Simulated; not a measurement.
# Os2Ga4, a composed functional: a self-consistent calculation at fixed positions

Program: an electronic-structure code (development build), plane waves with its own PAW datasets. The cell is strained, with displaced atoms. It was generated, and needn't be a real material.

## Input

Lengths are in Å, energies in eV and positions fractional. Keys for the starting density, mixing and convergence are left out.

```yaml
crystal:
  lattice:
    - [0.007502, 4.822878, 0.043381]
    - [0.025468, -2.371412, 4.37342]
    - [4.209763, 2.417961, 0.049222]
  atoms:
    - { symbol: Os, position: [0.027077, 0.027291, 0.000814] }
    - { symbol: Os, position: [0.284461, 0.545386, 0.464084] }
    - { symbol: Ga, position: [0.649447, 0.998984, 0.679046] }
    - { symbol: Ga, position: [0.2966, 0.030214, 0.370808] }
    - { symbol: Ga, position: [0.577457, 0.50449, 0.866884] }
    - { symbol: Ga, position: [0.962169, 0.505421, 0.140971] }
kpoints:
  mp_grid: { grid: [5, 4, 4], shift: [0.0, 0.0, 0.5] }
magnetization:
  spin_polarized: false
scf:
  occupations: { method: fermi_dirac, width: 0.1053 }
  lower_state_search: "off"
hamiltonian:
  pseudopotentials: { kind: paw }
  xc: { exchange: { rpbe: 0.47, slater: 0.53 }, correlation: pbesol }
basis:
  ecutwfc: 420
```

## Result

- Free energy: -37367.6426 eV per cell, -6227.9404 eV per atom (its zero depends on the PAW datasets)
- Energy extrapolated to zero smearing: -37367.6379 eV per cell
- Valence electrons: 84
- k-points at the start of the run: 40
- Spin: not polarised

Electrons near each atom are the smooth valence density's integral over a sphere (radii in Å: Os 1.40, Ga 1.40). The spheres may overlap, only waves up to 11 Å⁻¹ are summed, and the values aren't ionic charges.

| Atom | Electrons |
|---|---|
| Os 1 | 14.92 |
| Os 2 | 14.92 |
| Ga 3 | 12.36 |
| Ga 4 | 12.40 |
| Ga 5 | 12.48 |
| Ga 6 | 12.40 |

Long-wave Fourier components of the smooth valence density, as its integral over the cell times exp(-iG·r), in electrons:

| h k l | d, Å | Re | Im |
|---|---|---|---|
| 0 1 0 | 4.394 | 0.13 | 0.06 |
| 0 0 1 | 4.206 | 2.23 | -1.22 |
| 1 0 1 | 3.814 | -0.42 | -0.55 |
| 1 0 0 | 3.787 | 0.51 | -7.15 |
| 1 -1 0 | 3.760 | 2.66 | 1.98 |
| 1 -1 1 | 3.749 | 3.97 | -2.23 |
| 0 1 1 | 3.058 | -4.89 | 1.38 |
| 0 1 -1 | 3.019 | -3.68 | -6.57 |
| 1 1 1 | 2.426 | -0.24 | -1.14 |
| 2 -1 1 | 2.411 | -0.23 | 6.30 |
| 1 1 0 | 2.409 | 0.58 | -2.46 |
| 1 -2 0 | 2.389 | 5.56 | -1.00 |
| 1 -2 1 | 2.376 | -7.68 | -2.59 |
| 1 0 2 | 2.352 | 20.9 | -24.9 |

This state isn't known to be the ground state.
